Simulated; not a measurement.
# Li2CaF8Hf, a composed functional: a self-consistent calculation at fixed positions

Program: an electronic-structure code (development build), plane waves with its own PAW datasets. The cell is strained, with displaced atoms. It was generated, and needn't be a real material.

## Input

Lengths are in Å, energies in eV and positions fractional. Keys for the starting density, mixing and convergence are left out.

```yaml
crystal:
  lattice:
    - [0.169853, 5.182954, -0.073511]
    - [5.136313, 0.169853, 0.084633]
    - [2.565863, 2.752161, -5.491368]
  atoms:
    - { symbol: Li, position: [0.525657, 0.469245, 0.984649] }
    - { symbol: Ca, position: [0.005388, 0.025399, 0.992038] }
    - { symbol: F, position: [0.529245, 0.683195, 0.184529] }
    - { symbol: F, position: [0.273682, 0.76435, 0.830153] }
    - { symbol: F, position: [0.267194, 0.134061, 0.168327] }
    - { symbol: F, position: [0.899775, 0.434238, 0.819388] }
    - { symbol: F, position: [0.009262, 0.591155, 0.365085] }
    - { symbol: F, position: [0.393098, 0.366874, 0.657087] }
    - { symbol: F, position: [0.608343, 0.04263, 0.372] }
    - { symbol: F, position: [0.946042, 0.016099, 0.64715] }
    - { symbol: Hf, position: [0.269039, 0.776568, 0.49682] }
    - { symbol: Li, position: [0.753098, 0.241029, 0.511792] }
kpoints:
  mp_grid: { grid: [4, 4, 4], shift: [0.0, 0.0, 0.5] }
magnetization:
  spin_polarized: false
scf:
  occupations: { method: gaussian, width: 0.2655 }
  lower_state_search: "off"
hamiltonian:
  pseudopotentials: { kind: paw }
  xc: { exchange: { slater: 0.27, rpw86: 0.73 }, correlation: pbe }
basis:
  ecutwfc: 420
```

## Result

- Free energy: -24381.3478 eV per cell, -2031.7790 eV per atom (its zero depends on the PAW datasets)
- Energy extrapolated to zero smearing: -24381.3478 eV per cell
- Valence electrons: 98
- k-points at the start of the run: 32
- Spin: not polarised

Electrons near each atom are the smooth valence density's integral over a sphere (radii in Å: Li 1.40, Ca 1.40, F 0.96, Hf 1.40). The spheres may overlap, only waves up to 11 Å⁻¹ are summed, and the values aren't ionic charges.

| Atom | Electrons |
|---|---|
| Li 1 | 3.56 |
| Ca 2 | 8.60 |
| F 3 | 6.70 |
| F 4 | 6.73 |
| F 5 | 6.71 |
| F 6 | 6.75 |
| F 7 | 6.68 |
| F 8 | 6.73 |
| F 9 | 6.76 |
| F 10 | 6.74 |
| Hf 11 | 23.96 |
| Li 12 | 4.03 |

Long-wave Fourier components of the smooth valence density, as its integral over the cell times exp(-iG·r), in electrons:

| h k l | d, Å | Re | Im |
|---|---|---|---|
| 0 0 1 | 5.493 | -19.0 | 1.38 |
| 1 0 1 | 4.734 | 6.12 | 23.0 |
| 0 1 0 | 4.706 | 7.88 | 18.3 |
| 1 0 0 | 4.628 | 2.44 | -24.6 |
| 0 1 1 | 4.586 | 2.68 | -21.1 |
| 1 1 1 | 3.768 | -13.0 | 4.19 |
| 1 -1 0 | 3.526 | -16.4 | -0.12 |
| 1 1 0 | 3.112 | 23.7 | -6.14 |
| 1 1 2 | 3.103 | 22.6 | -6.49 |
| 1 0 2 | 3.031 | -2.33 | -3.90 |
| 0 1 -1 | 3.028 | -5.96 | -8.83 |
| 1 -1 1 | 3.027 | 25.1 | 0.12 |
| 1 0 -1 | 2.948 | 2.30 | 1.87 |
| 0 1 2 | 2.933 | 0.21 | 6.53 |

This state isn't known to be the ground state.
